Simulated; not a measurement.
# Fe2O4H2, a composed functional: a self-consistent calculation at fixed positions

Program: an electronic-structure code (development build), plane waves with its own PAW datasets. The cell matches entry 1011026 of the Crystallography Open Database, at 1.027 times its volume per atom.

## Input

Lengths are in Å, energies in eV and positions fractional. Keys for the starting density, mixing and convergence are left out.

```yaml
crystal:
  lattice:
    - [-3.90445454, 0.0, 0.0]
    - [0.0, -6.31068815, 1.54362156]
    - [0.0, 6.31068815, 1.54362156]
  atoms:
    - { symbol: Fe, position: [0.75, 0.322, 0.678] }
    - { symbol: Fe, position: [0.25, 0.678, 0.322] }
    - { symbol: O, position: [0.75, 0.718, 0.282] }
    - { symbol: O, position: [0.25, 0.282, 0.718] }
    - { symbol: O, position: [0.75, 0.925, 0.075] }
    - { symbol: O, position: [0.25, 0.075, 0.925] }
    - { symbol: H, position: [0.0, 0.0, 0.0] }
    - { symbol: H, position: [0.5, 0.0, 0.0] }
kpoints:
  mp_grid: { grid: [5, 6, 6], shift: [0.0, 0.0, 0.0] }
magnetization:
  spin_polarized: false
scf:
  occupations: { method: methfessel_paxton, width: 0.1507 }
  lower_state_search: "off"
hamiltonian:
  pseudopotentials: { kind: paw }
  xc: { exchange: { rpbe: 0.75, b88: 0.25 }, correlation: lyp }
basis:
  ecutwfc: 420
```

## Result

- Free energy: -11281.1148 eV per cell, -1410.1393 eV per atom (its zero depends on the PAW datasets)
- Energy extrapolated to zero smearing: -11281.1139 eV per cell
- Valence electrons: 58
- k-points at the start of the run: 39
- Spin: not polarised

Electrons near each atom are the smooth valence density's integral over a sphere (radii in Å: Fe 1.40, O 0.95, H 0.66). The spheres may overlap, only waves up to 11 Å⁻¹ are summed, and the values aren't ionic charges.

| Atom | Electrons |
|---|---|
| Fe 1 | 16.03 |
| Fe 2 | 16.03 |
| O 3 | 5.65 |
| O 4 | 5.65 |
| O 5 | 5.66 |
| O 6 | 5.66 |
| H 7 | 0.60 |
| H 8 | 0.60 |

Long-wave Fourier components of the smooth valence density, as its integral over the cell times exp(-iG·r), in electrons:

| h k l | d, Å | Re | Im |
|---|---|---|---|
| 0 1 -1 | 6.311 | -20.0 | 0.00 |
| 1 1 -1 | 3.320 | -22.7 | 0.00 |
| 1 -1 1 | 3.320 | 22.7 | 0.00 |
| 0 2 -2 | 3.155 | -0.91 | 0.00 |
| 0 0 1 | 2.999 | -2.71 | 0.00 |
| 0 1 0 | 2.999 | -2.71 | 0.00 |
| 0 1 -2 | 2.489 | 26.1 | 0.00 |
| 0 2 -1 | 2.489 | 26.1 | 0.00 |
| 1 2 -2 | 2.454 | 6.67 | 0.00 |
| 1 -2 2 | 2.454 | -6.67 | 0.00 |
| 1 0 1 | 2.378 | -7.00 | 0.00 |
| 1 0 -1 | 2.378 | 7.00 | 0.00 |
| 1 1 0 | 2.378 | 7.00 | 0.00 |
| 1 -1 0 | 2.378 | -7.00 | 0.00 |

This state isn't known to be the ground state.
